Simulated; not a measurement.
# SrAgDy2O5, PBEsol: a self-consistent calculation at fixed positions

Program: an electronic-structure code (development build), plane waves with its own PAW datasets. The cell is a known structure type with other elements put in, at an estimated volume. It was generated, and needn't be a real material.

## Input

Lengths are in Å, energies in eV and positions fractional. Keys for the starting density, mixing and convergence are left out.

```yaml
crystal:
  lattice:
    - [0.0, 5.907996, 0.0]
    - [3.858554, 0.0, 0.0]
    - [1.929277, 2.953998, -5.804706]
  atoms:
    - { symbol: Sr, position: [0.0, 0.0, 0.0] }
    - { symbol: Ag, position: [0.5, 0.5, 0.0] }
    - { symbol: Dy, position: [0.7029, 0.2029, 0.5942] }
    - { symbol: Dy, position: [0.2971, 0.7971, 0.4058] }
    - { symbol: O, position: [0.112, 0.352, 0.296] }
    - { symbol: O, position: [0.592, 0.352, 0.296] }
    - { symbol: O, position: [0.888, 0.648, 0.704] }
    - { symbol: O, position: [0.408, 0.648, 0.704] }
    - { symbol: O, position: [0.5, 0.0, 0.0] }
kpoints:
  mp_grid: { grid: [4, 5, 3], shift: [0.5, 0.5, 0.5] }
magnetization:
  spin_polarized: false
scf:
  occupations: { method: fermi_dirac }
  lower_state_search: "off"
hamiltonian:
  pseudopotentials: { kind: paw }
  xc: pbesol
basis:
  ecutwfc: 420
```

## Result

- Free energy: -34812.0429 eV per cell, -3868.0048 eV per atom (its zero depends on the PAW datasets)
- Energy extrapolated to zero smearing: -34811.2549 eV per cell
- Valence electrons: 99
- k-points at the start of the run: 30
- Spin: not polarised

Electrons near each atom are the smooth valence density's integral over a sphere (radii in Å: Sr 1.40, Ag 1.40, Dy 1.40, O 0.95). The spheres may overlap, only waves up to 11 Å⁻¹ are summed, and the values aren't ionic charges.

| Atom | Electrons |
|---|---|
| Sr 1 | 7.93 |
| Ag 2 | 18.71 |
| Dy 3 | 17.94 |
| Dy 4 | 17.94 |
| O 5 | 5.58 |
| O 6 | 5.58 |
| O 7 | 5.58 |
| O 8 | 5.58 |
| O 9 | 5.77 |

Long-wave Fourier components of the smooth valence density, as its integral over the cell times exp(-iG·r), in electrons:

| h k l | d, Å | Re | Im |
|---|---|---|---|
| 0 0 1 | 5.805 | -4.93 | 0.00 |
| 1 0 0 | 5.265 | -25.1 | 0.00 |
| 1 0 1 | 5.265 | -25.1 | 0.00 |
| 0 1 0 | 3.662 | -7.28 | 0.00 |
| 0 1 1 | 3.662 | -7.28 | 0.00 |
| 1 0 2 | 3.237 | 8.92 | 0.00 |
| 1 0 -1 | 3.237 | 8.92 | 0.00 |
| 1 1 1 | 3.231 | -12.0 | 0.00 |
| 1 -1 0 | 3.231 | -12.0 | 0.00 |
| 2 0 1 | 2.954 | 28.5 | 0.00 |
| 0 0 2 | 2.902 | 15.6 | 0.00 |
| 1 1 0 | 2.823 | 31.8 | 0.00 |
| 1 1 2 | 2.823 | 31.8 | 0.00 |
| 1 -1 1 | 2.823 | 31.8 | 0.00 |

This state isn't known to be the ground state.
